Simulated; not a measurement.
# Rh2B2Fe, r2SCAN: a self-consistent calculation at fixed positions

Program: an electronic-structure code (development build), plane waves with its own PAW datasets. The cell is a known structure type with other elements put in, at an estimated volume. It was generated, and needn't be a real material.

## Input

Lengths are in Å, energies in eV and positions fractional. Keys for the starting density, mixing and convergence are left out.

```yaml
crystal:
  lattice:
    - [0.0, 3.394333, 0.0]
    - [3.394333, 0.0, 0.0]
    - [1.697167, 1.697167, -4.919842]
  atoms:
    - { symbol: Rh, position: [0.75, 0.25, 0.5] }
    - { symbol: Rh, position: [0.25, 0.75, 0.5] }
    - { symbol: B, position: [0.375, 0.375, 0.25] }
    - { symbol: B, position: [0.625, 0.625, 0.75] }
    - { symbol: Fe, position: [0.0, 0.0, 0.0] }
kpoints:
  mp_grid: { grid: [6, 6, 4], shift: [0.0, 0.0, 0.0] }
magnetization:
  spin_polarized: false
scf:
  occupations: { method: tetrahedron }
  lower_state_search: "off"
hamiltonian:
  pseudopotentials: { kind: paw }
  xc: r2scan
basis:
  ecutwfc: 500
```

## Result

- Free energy: -17625.6385 eV per cell, -3525.1277 eV per atom (its zero depends on the PAW datasets)
- Valence electrons: 56
- k-points at the start of the run: 47
- Spin: not polarised

Electrons near each atom are the smooth valence density's integral over a sphere (radii in Å: Rh 1.40, B 1.15, Fe 1.40). The spheres may overlap, only waves up to 11 Å⁻¹ are summed, and the values aren't ionic charges.

| Atom | Electrons |
|---|---|
| Rh 1 | 17.29 |
| Rh 2 | 17.29 |
| B 3 | 3.03 |
| B 4 | 3.03 |
| Fe 5 | 15.18 |

Long-wave Fourier components of the smooth valence density, as its integral over the cell times exp(-iG·r), in electrons:

| h k l | d, Å | Re | Im |
|---|---|---|---|
| 0 0 1 | 4.920 | -14.4 | 0.00 |
| 0 1 0 | 3.209 | 9.77 | 0.00 |
| 1 0 0 | 3.209 | 9.77 | 0.00 |
| 0 1 1 | 3.209 | 9.77 | 0.00 |
| 1 0 1 | 3.209 | 9.77 | 0.00 |
| 0 0 2 | 2.460 | 25.7 | 0.00 |
| 1 -1 0 | 2.400 | -5.64 | 0.00 |
| 1 1 1 | 2.400 | -5.64 | 0.00 |
| 0 1 2 | 2.359 | 11.0 | 0.00 |
| 0 1 -1 | 2.359 | 11.0 | 0.00 |
| 1 0 2 | 2.359 | 11.0 | 0.00 |
| 1 0 -1 | 2.359 | 11.0 | 0.00 |
| 1 1 0 | 2.157 | 23.8 | 0.00 |
| 1 1 2 | 2.157 | 23.8 | 0.00 |

This state isn't known to be the ground state.
